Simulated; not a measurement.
# O6Se4Co4La4, PBE +U: a self-consistent calculation at fixed positions

Program: an electronic-structure code (development build), plane waves with its own PAW datasets. The cell matches entry 4102406 of the Crystallography Open Database, at 1.022 times its volume per atom.

## Input

Lengths are in Å, energies in eV and positions fractional. Keys for the starting density, mixing and convergence are left out.

```yaml
crystal:
  lattice:
    - [0.0, 0.0, 18.55601234]
    - [-4.09997304, 4.09991259, 0.0]
    - [2.04998652, 2.0499563, -9.27800617]
  atoms:
    - { symbol: O, position: [0.0, 0.25, 0.5], spin: 0.0 }
    - { symbol: O, position: [0.5, 0.75, 0.5], spin: 0.0 }
    - { symbol: O, position: [0.0, 0.75, 0.5], spin: 0.0 }
    - { symbol: O, position: [0.5, 0.25, 0.5], spin: 0.0 }
    - { symbol: O, position: [0.0, 0.5, 0.0], spin: 0.0 }
    - { symbol: O, position: [0.5, 0.0, 0.0], spin: 0.0 }
    - { symbol: Se, position: [0.09533, 0.0, 0.0], spin: 0.0 }
    - { symbol: Se, position: [0.59533, 0.5, 0.0], spin: 0.0 }
    - { symbol: Se, position: [0.40467, 0.5, 0.0], spin: 0.0 }
    - { symbol: Se, position: [0.90467, 0.0, 0.0], spin: 0.0 }
    - { symbol: Co, position: [0.25, 0.75, 0.5], spin: 3.0 }
    - { symbol: Co, position: [0.75, 0.25, 0.5], spin: -3.0 }
    - { symbol: Co, position: [0.25, 0.25, 0.5], spin: 3.0 }
    - { symbol: Co, position: [0.75, 0.75, 0.5], spin: -3.0 }
    - { symbol: La, position: [0.1837, 0.5, 0.0], spin: 0.0 }
    - { symbol: La, position: [0.6837, 0.0, 0.0], spin: 0.0 }
    - { symbol: La, position: [0.3163, 0.0, 0.0], spin: 0.0 }
    - { symbol: La, position: [0.8163, 0.5, 0.0], spin: 0.0 }
kpoints:
  mp_grid: { grid: [3, 3, 6], shift: [0.0, 0.0, 0.0] }
magnetization:
  spin_polarized: true
scf:
  occupations: { method: fermi_dirac }
hamiltonian:
  pseudopotentials: { kind: paw }
  xc: pbe
  hubbard:
    projectors: all-electron-ortho-atomic
    sites: [{ species: Co, l: d, u: 5.34, j: 0.87 }]
basis:
  ecutwfc: 420
```

## Result

- Free energy: -70800.7629 eV per cell, -3933.3757 eV per atom (its zero depends on the PAW datasets)
- Energy extrapolated to zero smearing: -70800.7629 eV per cell
- Valence electrons: 212
- k-points at the start of the run: 28 (the crystal's symmetry wasn't imposed)
- Spin: collinear

Electrons near each atom are the smooth valence density's integral over a sphere (radii in Å: O 0.95, Se 1.40, Co 1.39, La 1.40). The spheres may overlap, only waves up to 11 Å⁻¹ are summed, and the values aren't ionic charges. The spin moments are the program's own, from other spheres that don't overlap.

| Atom | Electrons | Spin moment, μB |
|---|---|---|
| O 1 | 5.70 | 0.00 |
| O 2 | 5.70 | 0.00 |
| O 3 | 5.70 | 0.00 |
| O 4 | 5.70 | 0.00 |
| O 5 | 5.68 | 0.00 |
| O 6 | 5.68 | 0.00 |
| Se 7 | 15.13 | 0.00 |
| Se 8 | 15.13 | 0.00 |
| Se 9 | 15.13 | 0.00 |
| Se 10 | 15.13 | 0.00 |
| Co 11 | 16.21 | 2.47 |
| Co 12 | 16.21 | -2.47 |
| Co 13 | 16.21 | 2.47 |
| Co 14 | 16.21 | -2.47 |
| La 15 | 8.24 | 0.00 |
| La 16 | 8.24 | 0.00 |
| La 17 | 8.24 | 0.00 |
| La 18 | 8.24 | 0.00 |

Long-wave Fourier components of the smooth valence density, as its integral over the cell times exp(-iG·r), in electrons:

| h k l | d, Å | Re | Im |
|---|---|---|---|
| 2 0 -1 | 9.278 | 49.7 | 0.00 |
| 4 0 -2 | 4.639 | 48.9 | 0.00 |
| 1 1 -1 | 4.003 | 22.3 | 0.00 |
| 1 -1 0 | 4.003 | 22.3 | 0.00 |
| 1 1 0 | 4.003 | 22.3 | 0.00 |
| 1 -1 -1 | 4.003 | 22.3 | 0.00 |
| 3 1 -2 | 3.417 | -1.61 | 0.00 |
| 3 -1 -1 | 3.417 | -1.63 | 0.00 |
| 3 1 -1 | 3.417 | -1.63 | 0.00 |
| 3 -1 -2 | 3.417 | -1.61 | 0.00 |
| 6 0 -3 | 3.093 | 14.5 | 0.00 |
| 0 2 0 | 2.899 | 0.03 | 0.00 |
| 2 0 0 | 2.767 | -16.2 | 0.00 |
| 2 0 -2 | 2.767 | -16.3 | 0.00 |

This state isn't known to be the ground state.
